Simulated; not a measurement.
# Na2Be2H6, a composed functional: a self-consistent calculation at fixed positions

Program: an electronic-structure code (development build), plane waves with its own PAW datasets. The cell is strained, with displaced atoms. It was generated, and needn't be a real material.

## Input

Lengths are in Å, energies in eV and positions fractional. Keys for the starting density, mixing and convergence are left out.

```yaml
crystal:
  lattice:
    - [6.517049, -0.228681, -0.282726]
    - [-0.11434, 3.306772, -0.060153]
    - [-0.141363, -0.060153, 3.257722]
  atoms:
    - { symbol: Na, position: [0.247218, 0.425099, 0.54498] }
    - { symbol: Na, position: [0.744816, 0.473658, 0.52441] }
    - { symbol: Be, position: [0.99959, 0.013584, 0.015791] }
    - { symbol: Be, position: [0.518735, 0.004258, 0.014204] }
    - { symbol: H, position: [0.029932, 0.996678, 0.479547] }
    - { symbol: H, position: [0.507683, 0.018294, 0.506719] }
    - { symbol: H, position: [0.261278, 0.018783, 0.989034] }
    - { symbol: H, position: [0.752075, 0.01834, 0.091522] }
    - { symbol: H, position: [0.000885, 0.542251, 0.983979] }
    - { symbol: H, position: [0.512105, 0.531549, 0.029847] }
kpoints:
  mp_grid: { grid: [3, 6, 6], shift: [0.0, 0.5, 0.0] }
magnetization:
  spin_polarized: false
scf:
  occupations: { method: fermi_dirac }
  lower_state_search: "off"
hamiltonian:
  pseudopotentials: { kind: paw }
  xc: { exchange: rpbe, correlation: lyp }
basis:
  ecutwfc: 420
```

## Result

- Free energy: -3262.2470 eV per cell, -326.2247 eV per atom (its zero depends on the PAW datasets)
- Energy extrapolated to zero smearing: -3262.2469 eV per cell
- Valence electrons: 28
- k-points at the start of the run: 54
- Spin: not polarised

Electrons near each atom are the smooth valence density's integral over a sphere (radii in Å: Na 1.40, Be 1.31, H 0.66). The spheres may overlap, only waves up to 11 Å⁻¹ are summed, and the values aren't ionic charges.

| Atom | Electrons |
|---|---|
| Na 1 | 8.54 |
| Na 2 | 8.53 |
| Be 3 | 2.17 |
| Be 4 | 2.28 |
| H 5 | 0.76 |
| H 6 | 0.75 |
| H 7 | 0.74 |
| H 8 | 0.76 |
| H 9 | 0.74 |
| H 10 | 0.75 |

Long-wave Fourier components of the smooth valence density, as its integral over the cell times exp(-iG·r), in electrons:

| h k l | d, Å | Re | Im |
|---|---|---|---|
| 1 0 0 | 6.486 | -0.21 | 0.09 |
| 0 1 0 | 3.299 | -9.94 | -4.26 |
| 0 0 1 | 3.247 | -10.6 | 2.30 |
| 2 0 0 | 3.243 | -10.9 | -1.25 |
| 1 -1 0 | 3.030 | 2.01 | -0.86 |
| 1 0 -1 | 3.012 | -1.26 | -0.12 |
| 1 1 0 | 2.858 | -1.84 | -0.63 |
| 1 0 1 | 2.805 | 1.35 | -0.05 |
| 2 0 -1 | 2.403 | 10.8 | 3.29 |
| 2 -1 0 | 2.401 | 10.5 | -3.72 |
| 0 1 -1 | 2.363 | 9.06 | 6.56 |
| 0 1 1 | 2.268 | 10.5 | 1.02 |
| 2 1 0 | 2.234 | 9.72 | 4.33 |
| 1 1 -1 | 2.230 | 1.67 | 1.55 |

This state isn't known to be the ground state.
